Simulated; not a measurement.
# CoSmH3, r2SCAN +U with spin-orbit coupling: a self-consistent calculation at fixed positions

Program: an electronic-structure code (development build), plane waves with its own PAW datasets. The cell is a known structure type with other elements put in, then strained and with its atoms displaced. It was generated, and needn't be a real material.

## Input

Lengths are in Å, energies in eV and positions fractional. Keys for the starting density, mixing and convergence are left out.

```yaml
crystal:
  lattice:
    - [3.664983, 0.050385, 0.003157]
    - [0.050385, 3.617355, 0.031211]
    - [0.003157, 0.031211, 3.75108]
  atoms:
    - { symbol: Co, position: [0.498911, 0.501729, 0.471285], spin: 3, spin_axis: [0.00084, 0.00832, 0.99997] }
    - { symbol: Sm, position: [0.970323, 0.000887, 0.978094], spin: 5, spin_axis: [0.00084, 0.00832, 0.99997] }
    - { symbol: H, position: [0.505697, 0.487742, 0.00694] }
    - { symbol: H, position: [0.98961, 0.474974, 0.499537] }
    - { symbol: H, position: [0.515467, 0.001569, 0.490869] }
kpoints:
  mp_grid: { grid: [5, 5, 5], shift: [0.0, 0.0, 0.5] }
magnetization:
  noncollinear: true
  spin_orbit: true
scf:
  occupations: { method: cold, width: 0.02 }
hamiltonian:
  pseudopotentials: { kind: paw_fr }
  xc: r2scan
  hubbard:
    projectors: all-electron-ortho-atomic
    sites: [{ species: Co, l: d, u_eff: 5.11 }]
basis:
  ecutwfc: 500
```

## Result

- Free energy: -13419.6027 eV per cell, -2683.9205 eV per atom (its zero depends on the PAW datasets)
- Energy extrapolated to zero smearing: -13419.6026 eV per cell
- Valence electrons: 36
- k-points at the start of the run: 125
- Spin: spinor wavefunctions
- Total spin moment of the cell: about (0.0, 0.1, 8.0) μB

Electrons near each atom are the smooth valence density's integral over a sphere (radii in Å: Co 1.39, Sm 1.40, H 0.66). The spheres may overlap, only waves up to 11 Å⁻¹ are summed, and the values aren't ionic charges. The spin moments are the program's own, under a smooth weight round each atom that overlaps its neighbours', so an atom can show some of a neighbour's spin and they needn't add up to the total.

| Atom | Electrons | Spin moment (x, y, z), μB |
|---|---|---|
| Co 1 | 16.72 | 0.00, 0.01, 1.79 |
| Sm 2 | 13.85 | 0.01, 0.05, 5.47 |
| H 3 | 0.69 | 0.00, 0.00, 0.34 |
| H 4 | 0.69 | 0.00, 0.00, 0.33 |
| H 5 | 0.70 | 0.00, 0.00, 0.35 |

Eigenvalues of the Hubbard occupation matrices (spin and orbital together):

- Co 1 3d: 0.07 0.07 0.95 0.95 0.95 0.96 0.96 0.96 0.97 0.97

Long-wave Fourier components of the smooth valence density, as its integral over the cell times exp(-iG·r), in electrons:

| h k l | d, Å | Re | Im |
|---|---|---|---|
| 0 0 1 | 3.751 | -4.02 | -1.14 |
| 1 0 0 | 3.664 | -4.37 | 2.02 |
| 0 1 0 | 3.616 | -4.24 | -0.11 |
| 0 1 1 | 2.626 | 18.5 | 3.06 |
| 1 0 1 | 2.623 | 18.2 | 4.63 |
| 1 0 -1 | 2.619 | 18.6 | -1.83 |
| 1 1 0 | 2.610 | 18.5 | 1.26 |
| 0 1 -1 | 2.582 | 18.2 | -3.24 |
| 1 -1 0 | 2.539 | 18.1 | 1.65 |
| 1 1 1 | 2.156 | -2.92 | 0.13 |
| 1 1 -1 | 2.129 | -2.65 | 2.20 |
| 1 -1 -1 | 2.113 | -2.71 | 1.80 |
| 1 -1 1 | 2.092 | -2.97 | -0.30 |
| 0 0 2 | 1.875 | 14.2 | 4.46 |

This state isn't known to be the ground state. An open f shell has many self-consistent states, and a run often ends in a higher one.
